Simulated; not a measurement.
# Sc2P2O8, PBE: a self-consistent calculation at fixed positions

Program: an electronic-structure code (development build), plane waves with its own PAW datasets. The cell is disordered. It was generated, and needn't be a real material.

## Input

Lengths are in Å, energies in eV and positions fractional. Keys for the starting density, mixing and convergence are left out.

```yaml
crystal:
  lattice:
    - [5.760343, 0.281611, -0.640691]
    - [-0.055838, 3.979689, -0.006218]
    - [0.740291, 0.631697, 6.089138]
  atoms:
    - { symbol: Sc, position: [0.16752, 0.436664, 0.319005] }
    - { symbol: Sc, position: [0.764785, 0.376379, 0.822344] }
    - { symbol: P, position: [0.915076, 0.912469, 0.535639] }
    - { symbol: P, position: [0.292045, 0.975756, 0.012045] }
    - { symbol: O, position: [0.298636, 0.48898, 0.909374] }
    - { symbol: O, position: [0.947672, 0.833003, 0.007265] }
    - { symbol: O, position: [0.507839, 0.904611, 0.740667] }
    - { symbol: O, position: [0.544002, 0.244645, 0.168267] }
    - { symbol: O, position: [0.241665, 0.741032, 0.652778] }
    - { symbol: O, position: [0.836364, 0.089733, 0.212781] }
    - { symbol: O, position: [0.604708, 0.739988, 0.12636] }
    - { symbol: O, position: [0.635261, 0.245501, 0.447773] }
kpoints:
  mp_grid: { grid: [3, 5, 3], shift: [0.5, 0.5, 0.5] }
magnetization:
  spin_polarized: false
scf:
  occupations: { method: fermi_dirac }
  lower_state_search: "off"
hamiltonian:
  pseudopotentials: { kind: paw }
  xc: pbe
basis:
  ecutwfc: 420
```

## Result

- Free energy: -10302.6247 eV per cell, -858.5521 eV per atom (its zero depends on the PAW datasets)
- Energy extrapolated to zero smearing: -10302.5161 eV per cell
- Valence electrons: 80
- k-points at the start of the run: 23
- Spin: not polarised

Electrons near each atom are the smooth valence density's integral over a sphere (radii in Å: Sc 1.40, P 1.39, O 0.95). The spheres may overlap, only waves up to 11 Å⁻¹ are summed, and the values aren't ionic charges.

| Atom | Electrons |
|---|---|
| Sc 1 | 9.29 |
| Sc 2 | 9.23 |
| P 3 | 4.50 |
| P 4 | 4.58 |
| O 5 | 5.50 |
| O 6 | 5.47 |
| O 7 | 5.42 |
| O 8 | 5.43 |
| O 9 | 5.42 |
| O 10 | 5.42 |
| O 11 | 5.38 |
| O 12 | 5.41 |

Long-wave Fourier components of the smooth valence density, as the integral over the cell of the density times exp(-iG·r), in electrons:

| h k l | d, Å | Re | Im |
|---|---|---|---|
| 0 0 1 | 6.136 | 9.47 | -2.63 |
| 1 0 0 | 5.799 | -4.61 | 4.57 |
| 1 0 1 | 4.239 | -0.58 | 0.31 |
| 1 0 -1 | 4.190 | -3.91 | 5.34 |
| 0 1 0 | 3.958 | -2.04 | -2.12 |
| 0 1 1 | 3.487 | -9.34 | 2.97 |
| 1 1 0 | 3.321 | 8.13 | 11.5 |
| 1 -1 0 | 3.220 | -9.46 | 5.24 |
| 0 1 -1 | 3.186 | 8.29 | 5.12 |
| 0 0 2 | 3.068 | -6.99 | 0.15 |
| 1 1 1 | 3.037 | 9.77 | 2.85 |
| 1 -1 -1 | 2.942 | 1.82 | 7.62 |
| 2 0 0 | 2.899 | -7.36 | -4.76 |
| 1 1 -1 | 2.817 | -11.2 | -5.66 |

This state isn't known to be the ground state.
